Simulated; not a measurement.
# Zn, PBE: a self-consistent calculation at fixed positions

Program: an electronic-structure code (development build), plane waves with its own PAW datasets. The system is an isolated atom, molecule or cluster in a periodic box.

## Input

Lengths are in Å, energies in eV and positions fractional. Keys for the starting density, mixing and convergence are left out.

```yaml
crystal:
  lattice:
    - [5.350057, 0.0, 0.0]
    - [0.0, 9.524913, 0.0]
    - [0.0, 0.0, 6.659479]
  atoms:
    - { symbol: Zn, position: [0.036827, 0.906973, 0.447185] }
kpoints:
  mp_grid: { grid: [1, 1, 1], shift: [0.0, 0.0, 0.0] }
magnetization:
  spin_polarized: false
scf:
  occupations: { method: fermi_dirac }
  lower_state_search: "off"
hamiltonian:
  pseudopotentials: { kind: paw }
  xc: pbe
basis:
  ecutwfc: 420
```

## Result

- Free energy: -3318.1890 eV per cell, -3318.1890 eV per atom (its zero depends on the PAW datasets)
- Energy extrapolated to zero smearing: -3318.1890 eV per cell
- Valence electrons: 12
- k-points at the start of the run: 1
- Spin: not polarised

Electrons near each atom are the smooth valence density's integral over a sphere (radii in Å: Zn 1.40). The spheres may overlap, only waves up to 11 Å⁻¹ are summed, and the values aren't ionic charges.

| Atom | Electrons |
|---|---|
| Zn 1 | 10.79 |

Long-wave Fourier components of the smooth valence density, as its integral over the cell times exp(-iG·r), in electrons:

| h k l | d, Å | Re | Im |
|---|---|---|---|
| 0 1 0 | 9.525 | 9.56 | 6.33 |
| 0 0 1 | 6.660 | -10.4 | -3.57 |
| 0 1 1 | 5.458 | -6.41 | -8.36 |
| 0 1 -1 | 5.458 | -10.2 | -2.63 |
| 1 0 0 | 5.350 | 10.1 | -2.39 |
| 0 2 0 | 4.763 | 3.98 | 9.37 |
| 1 1 0 | 4.665 | 9.45 | 3.48 |
| 1 -1 0 | 4.665 | 6.90 | -7.33 |
| 1 0 1 | 4.171 | -9.66 | -0.97 |
| 1 0 -1 | 4.171 | -8.21 | 5.19 |
| 0 2 1 | 3.874 | -0.66 | -9.48 |
| 0 2 -1 | 3.874 | -6.36 | -7.06 |
| 1 1 1 | 3.821 | -7.29 | -5.96 |
| 1 1 -1 | 3.821 | -9.41 | -0.20 |

This state isn't known to be the ground state.
